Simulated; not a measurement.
# Cr2H2Tm, r2SCAN: a self-consistent calculation at fixed positions

Program: an electronic-structure code (development build), plane waves with its own PAW datasets. The cell is a known structure type with other elements put in, at an estimated volume. It was generated, and needn't be a real material.

## Input

Lengths are in Å, energies in eV and positions fractional. Keys for the starting density, mixing and convergence are left out.

```yaml
crystal:
  lattice:
    - [3.85303553, 0.0, 0.0]
    - [-1.92651776, 3.33682914, 0.0]
    - [0.0, 0.0, 3.93368091]
  atoms:
    - { symbol: Cr, position: [0.3333, 0.6667, 0.5], spin: 3.0 }
    - { symbol: Cr, position: [0.6666, 0.3333, 0.5], spin: -3.0 }
    - { symbol: H, position: [0.6667, 0.3333, 0.0] }
    - { symbol: H, position: [0.3334, 0.6667, 0.0] }
    - { symbol: Tm, position: [0.0, 0.0, 0.0], spin: 2.0 }
kpoints:
  mp_grid: { grid: [5, 5, 5], shift: [0.0, 0.0, 0.5] }
magnetization:
  spin_polarized: true
scf:
  occupations: { method: fermi_dirac }
hamiltonian:
  pseudopotentials: { kind: paw }
  xc: r2scan
basis:
  ecutwfc: 500
```

## Result

- Free energy: -19719.1041 eV per cell, -3943.8208 eV per atom (its zero depends on the PAW datasets)
- Energy extrapolated to zero smearing: -19719.0220 eV per cell
- Valence electrons: 53
- k-points at the start of the run: 39
- Spin: collinear
- Total spin moment of the cell: about 2.0 μB

Electrons near each atom are the smooth valence density's integral over a sphere (radii in Å: Cr 1.40, H 0.66, Tm 1.40). The spheres may overlap, only waves up to 11 Å⁻¹ are summed, and the values aren't ionic charges. The spin moments are the program's own, from other spheres that don't overlap.

| Atom | Electrons | Spin moment, μB |
|---|---|---|
| Cr 1 | 13.99 | 2.17 |
| Cr 2 | 14.00 | -2.07 |
| H 3 | 0.71 | 0.02 |
| H 4 | 0.70 | -0.02 |
| Tm 5 | 21.10 | 1.73 |

Long-wave Fourier components of the smooth valence density, as its integral over the cell times exp(-iG·r), in electrons:

| h k l | d, Å | Re | Im |
|---|---|---|---|
| 0 0 1 | 3.934 | -2.41 | 0.00 |
| 0 1 0 | 3.337 | 5.86 | 0.00 |
| 1 0 0 | 3.337 | 5.85 | 0.00 |
| 1 -1 0 | 3.337 | 5.85 | 0.00 |
| 0 1 1 | 2.545 | 21.8 | 0.00 |
| 0 1 -1 | 2.545 | 21.8 | 0.00 |
| 1 0 1 | 2.545 | 21.8 | 0.00 |
| 1 0 -1 | 2.545 | 21.8 | 0.00 |
| 1 -1 1 | 2.545 | 21.8 | 0.00 |
| 1 -1 -1 | 2.545 | 21.8 | 0.00 |
| 0 0 2 | 1.967 | 25.4 | 0.00 |
| 1 1 0 | 1.927 | 24.6 | 0.00 |
| 1 -2 0 | 1.927 | 24.6 | 0.00 |
| 2 -1 0 | 1.927 | 24.6 | 0.01 |

This state isn't known to be the ground state. An open f shell has many self-consistent states, and a run often ends in a higher one.
